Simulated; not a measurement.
# Nd3Ge4Li3, PBE: a self-consistent calculation at fixed positions

Program: an electronic-structure code (development build), plane waves with its own PAW datasets. The cell is a crystal's, with a point defect. It was generated, and needn't be a real material.

## Input

Lengths are in Å, energies in eV and positions fractional. Keys for the starting density, mixing and convergence are left out.

```yaml
crystal:
  lattice:
    - [-0.079205, 6.748941, -0.076824]
    - [4.403927, -0.051387, 0.019794]
    - [2.129499, 3.431527, -7.104754]
  atoms:
    - { symbol: Nd, position: [0.017649, 0.052145, 0.01948] }
    - { symbol: Nd, position: [0.368461, 0.857071, 0.282096] }
    - { symbol: Nd, position: [0.647127, 0.149794, 0.718102] }
    - { symbol: Ge, position: [0.67493, 0.510159, 0.980509] }
    - { symbol: Ge, position: [0.300989, 0.460972, 0.008825] }
    - { symbol: Ge, position: [0.194452, 0.191217, 0.571265] }
    - { symbol: Ge, position: [0.794724, 0.775285, 0.431562] }
    - { symbol: Li, position: [0.649119, 0.359805, 0.335286] }
    - { symbol: Li, position: [0.006955, 0.338989, 0.349465] }
    - { symbol: Li, position: [0.990854, 0.645821, 0.66133] }
kpoints:
  mp_grid: { grid: [3, 4, 3], shift: [0.5, 0.5, 0.5] }
magnetization:
  spin_polarized: false
scf:
  occupations: { method: fermi_dirac }
  lower_state_search: "off"
hamiltonian:
  pseudopotentials: { kind: paw }
  xc: pbe
basis:
  ecutwfc: 420
```

## Result

- Free energy: -39786.8575 eV per cell, -3978.6857 eV per atom (its zero depends on the PAW datasets)
- Energy extrapolated to zero smearing: -39785.9925 eV per cell
- Valence electrons: 107
- k-points at the start of the run: 18
- Spin: not polarised

Electrons near each atom are the smooth valence density's integral over a sphere (radii in Å: Nd 1.40, Ge 1.40, Li 1.40). The spheres may overlap, only waves up to 11 Å⁻¹ are summed, and the values aren't ionic charges.

| Atom | Electrons |
|---|---|
| Nd 1 | 11.60 |
| Nd 2 | 11.53 |
| Nd 3 | 11.54 |
| Ge 4 | 13.04 |
| Ge 5 | 13.16 |
| Ge 6 | 12.94 |
| Ge 7 | 13.03 |
| Li 8 | 2.92 |
| Li 9 | 3.17 |
| Li 10 | 3.09 |

Long-wave Fourier components of the smooth valence density, as its integral over the cell times exp(-iG·r), in electrons:

| h k l | d, Å | Re | Im |
|---|---|---|---|
| 0 0 1 | 7.075 | 4.99 | -2.57 |
| 1 0 1 | 6.144 | -12.3 | -2.80 |
| 1 0 0 | 6.036 | -1.43 | 1.07 |
| 0 1 0 | 4.215 | -0.80 | -6.50 |
| 0 1 1 | 4.194 | -0.82 | -4.72 |
| 1 0 2 | 3.908 | -2.83 | -7.54 |
| 1 0 -1 | 3.825 | -1.42 | -3.59 |
| 1 -1 0 | 3.727 | 22.0 | -1.43 |
| 1 1 1 | 3.648 | 16.2 | -0.68 |
| 0 0 2 | 3.537 | 25.0 | 1.14 |
| 2 0 1 | 3.373 | 25.3 | -3.80 |
| 1 -1 1 | 3.325 | 6.68 | 3.41 |
| 1 -1 -1 | 3.271 | 0.51 | 3.68 |
| 1 1 2 | 3.249 | -0.36 | -3.50 |

This state isn't known to be the ground state.
